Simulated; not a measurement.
# Ag2S4Al2, PBE: a self-consistent calculation at fixed positions

Program: an electronic-structure code (development build), plane waves with its own PAW datasets. The cell is disordered. It was generated, and needn't be a real material.

## Input

Lengths are in Å, energies in eV and positions fractional. Keys for the starting density, mixing and convergence are left out.

```yaml
crystal:
  lattice:
    - [5.149035, 0.09461, 0.160413]
    - [-0.131548, 5.85222, 0.255336]
    - [-0.374417, -0.576517, 6.216661]
  atoms:
    - { symbol: Ag, position: [0.460229, 0.706422, 0.910902] }
    - { symbol: Ag, position: [0.558483, 0.155148, 0.20774] }
    - { symbol: S, position: [0.790706, 0.9196, 0.597662] }
    - { symbol: S, position: [0.06376, 0.223289, 0.401943] }
    - { symbol: S, position: [0.912026, 0.300929, 0.876399] }
    - { symbol: S, position: [0.469005, 0.589055, 0.447433] }
    - { symbol: Al, position: [0.005705, 0.634143, 0.206068] }
    - { symbol: Al, position: [0.406432, 0.213317, 0.738839] }
kpoints:
  mp_grid: { grid: [4, 3, 3], shift: [0.0, 0.0, 0.5] }
magnetization:
  spin_polarized: false
scf:
  occupations: { method: fermi_dirac }
hamiltonian:
  pseudopotentials: { kind: paw }
  xc: pbe
basis:
  ecutwfc: 420
```

## Result

- Free energy: -19861.9154 eV per cell, -2482.7394 eV per atom (its zero depends on the PAW datasets)
- Energy extrapolated to zero smearing: -19861.8455 eV per cell
- Valence electrons: 68
- k-points at the start of the run: 19
- Spin: not polarised

Electrons near each atom are the smooth valence density's integral over a sphere (radii in Å: Ag 1.40, S 1.32, Al 1.40). The spheres may overlap, only waves up to 11 Å⁻¹ are summed, and the values aren't ionic charges.

| Atom | Electrons |
|---|---|
| Ag 1 | 17.82 |
| Ag 2 | 17.81 |
| S 3 | 5.00 |
| S 4 | 5.08 |
| S 5 | 5.07 |
| S 6 | 5.03 |
| Al 7 | 1.54 |
| Al 8 | 1.61 |

Long-wave Fourier components of the smooth valence density, as the integral over the cell of the density times exp(-iG·r), in electrons:

| h k l | d, Å | Re | Im |
|---|---|---|---|
| 0 0 1 | 6.245 | 10.1 | -5.48 |
| 0 1 0 | 5.853 | 3.50 | -2.62 |
| 1 0 0 | 5.150 | -25.9 | 4.97 |
| 0 1 -1 | 4.375 | 15.7 | 14.1 |
| 0 1 1 | 4.173 | -20.4 | -1.35 |
| 1 0 -1 | 4.034 | -16.4 | -7.27 |
| 1 0 1 | 3.914 | -10.2 | 4.65 |
| 1 -1 0 | 3.874 | -7.82 | 15.2 |
| 1 1 0 | 3.858 | 5.20 | -1.98 |
| 1 1 -1 | 3.365 | -13.4 | -13.5 |
| 1 -1 1 | 3.304 | -24.2 | 14.2 |
| 1 -1 -1 | 3.280 | 5.48 | -4.30 |
| 1 1 1 | 3.205 | 20.6 | -1.39 |
| 0 0 2 | 3.122 | -2.28 | 9.24 |

This state isn't known to be the ground state.
